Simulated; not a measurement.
# H2Nb, PBEsol: a self-consistent calculation at fixed positions

Program: an electronic-structure code (development build), plane waves with its own PAW datasets. The cell is a known structure type with other elements put in, then strained and with its atoms displaced. It was generated, and needn't be a real material.

## Input

Lengths are in Å, energies in eV and positions fractional. Keys for the starting density, mixing and convergence are left out.

```yaml
crystal:
  lattice:
    - [-1.645358, 1.625119, 2.017503]
    - [1.651151, -1.645934, 2.038724]
    - [1.656342, 1.656918, -2.034104]
  atoms:
    - { symbol: H, position: [0.731088, 0.228169, 0.46323] }
    - { symbol: H, position: [0.231156, 0.746249, 0.473677] }
    - { symbol: Nb, position: [0.976768, 0.970053, 0.969515] }
kpoints:
  mp_grid: { grid: [7, 7, 8], shift: [0.5, 0.5, 0.5] }
magnetization:
  spin_polarized: false
scf:
  occupations: { method: fermi_dirac }
  lower_state_search: "off"
hamiltonian:
  pseudopotentials: { kind: paw }
  xc: pbesol
basis:
  ecutwfc: 420
```

## Result

- Free energy: -4527.5642 eV per cell, -1509.1881 eV per atom (its zero depends on the PAW datasets)
- Energy extrapolated to zero smearing: -4527.5461 eV per cell
- Valence electrons: 15
- k-points at the start of the run: 196
- Spin: not polarised

Electrons near each atom are the smooth valence density's integral over a sphere (radii in Å: H 0.66, Nb 1.40). The spheres may overlap, only waves up to 11 Å⁻¹ are summed, and the values aren't ionic charges.

| Atom | Electrons |
|---|---|
| H 1 | 0.77 |
| H 2 | 0.77 |
| Nb 3 | 11.70 |

Long-wave Fourier components of the smooth valence density, as its integral over the cell times exp(-iG·r), in electrons:

| h k l | d, Å | Re | Im |
|---|---|---|---|
| 0 1 0 | 2.567 | 5.55 | 1.05 |
| 0 1 -1 | 2.564 | 5.53 | -0.01 |
| 1 0 -1 | 2.560 | 5.50 | -0.25 |
| 1 0 0 | 2.539 | 5.42 | 0.80 |
| 0 0 1 | 2.337 | 3.75 | 0.72 |
| 1 -1 0 | 2.322 | 3.76 | -0.25 |
| 1 1 -1 | 2.028 | 2.87 | 0.55 |
| 1 -1 -1 | 1.654 | 2.97 | -0.65 |
| 1 -1 1 | 1.641 | 2.93 | 0.50 |
| 1 1 -2 | 1.536 | 2.51 | -0.21 |
| 0 2 -1 | 1.534 | 2.50 | 0.33 |
| 1 1 0 | 1.528 | 2.38 | 0.74 |
| 2 0 -1 | 1.520 | 2.45 | 0.21 |
| 1 0 -2 | 1.392 | 1.35 | -0.33 |

This state isn't known to be the ground state.
